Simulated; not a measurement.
# KNi2In9, PBE: a self-consistent calculation at fixed positions

Program: an electronic-structure code (development build), plane waves with its own PAW datasets. The cell is strained, with displaced atoms. It was generated, and needn't be a real material.

## Input

Lengths are in Å, energies in eV and positions fractional. Keys for the starting density, mixing and convergence are left out.

```yaml
crystal:
  lattice:
    - [4.58133, 7.435718, 0.060855]
    - [-4.449673, 7.359706, 0.251541]
    - [-0.091921, 0.086945, 4.235961]
  atoms:
    - { symbol: K, position: [0.999878, 0.999509, 0.998039] }
    - { symbol: Ni, position: [0.322334, 0.33553, 0.001094] }
    - { symbol: Ni, position: [0.670544, 0.669574, 0.99079] }
    - { symbol: In, position: [0.208319, 0.199066, 0.5059] }
    - { symbol: In, position: [0.780059, 0.42222, 0.471399] }
    - { symbol: In, position: [0.566597, 0.228872, 0.512631] }
    - { symbol: In, position: [0.788069, 0.800857, 0.481604] }
    - { symbol: In, position: [0.2085, 0.585934, 0.521208] }
    - { symbol: In, position: [0.420501, 0.780712, 0.503028] }
    - { symbol: In, position: [0.984501, 0.505965, 0.964958] }
    - { symbol: In, position: [0.49805, 0.500316, 0.998176] }
    - { symbol: In, position: [0.488514, 0.005957, 0.012157] }
kpoints:
  mp_grid: { grid: [3, 3, 4], shift: [0.0, 0.5, 0.0] }
magnetization:
  spin_polarized: false
scf:
  occupations: { method: fermi_dirac }
  lower_state_search: "off"
hamiltonian:
  pseudopotentials: { kind: paw }
  xc: pbe
basis:
  ecutwfc: 420
```

## Result

- Free energy: -63598.8602 eV per cell, -5299.9050 eV per atom (its zero depends on the PAW datasets)
- Energy extrapolated to zero smearing: -63598.7938 eV per cell
- Valence electrons: 162
- k-points at the start of the run: 19
- Spin: not polarised

Electrons near each atom are the smooth valence density's integral over a sphere (radii in Å: K 1.40, Ni 1.38, In 1.40). The spheres may overlap, only waves up to 11 Å⁻¹ are summed, and the values aren't ionic charges.

| Atom | Electrons |
|---|---|
| K 1 | 7.83 |
| Ni 2 | 17.71 |
| Ni 3 | 17.76 |
| In 4 | 11.45 |
| In 5 | 11.50 |
| In 6 | 11.49 |
| In 7 | 11.45 |
| In 8 | 11.49 |
| In 9 | 11.49 |
| In 10 | 11.58 |
| In 11 | 11.66 |
| In 12 | 11.58 |

Long-wave Fourier components of the smooth valence density, as its integral over the cell times exp(-iG·r), in electrons:

| h k l | d, Å | Re | Im |
|---|---|---|---|
| 1 0 0 | 7.767 | -29.6 | -0.80 |
| 0 1 0 | 7.639 | -30.2 | 0.74 |
| 1 1 0 | 7.392 | -28.5 | -1.16 |
| 1 -1 0 | 4.512 | 23.3 | -2.50 |
| 2 1 0 | 4.359 | 19.7 | 0.10 |
| 1 2 0 | 4.292 | 18.1 | -0.43 |
| 0 0 1 | 4.230 | 8.60 | 2.09 |
| 2 0 0 | 3.884 | -5.75 | 1.88 |
| 0 2 0 | 3.820 | -4.45 | -0.32 |
| 0 1 1 | 3.796 | -11.4 | -2.82 |
| 1 1 1 | 3.740 | -15.8 | -1.54 |
| 1 0 -1 | 3.739 | -12.1 | -0.92 |
| 2 2 0 | 3.696 | -2.16 | 1.31 |
| 1 0 1 | 3.692 | -6.64 | 1.61 |

This state isn't known to be the ground state.
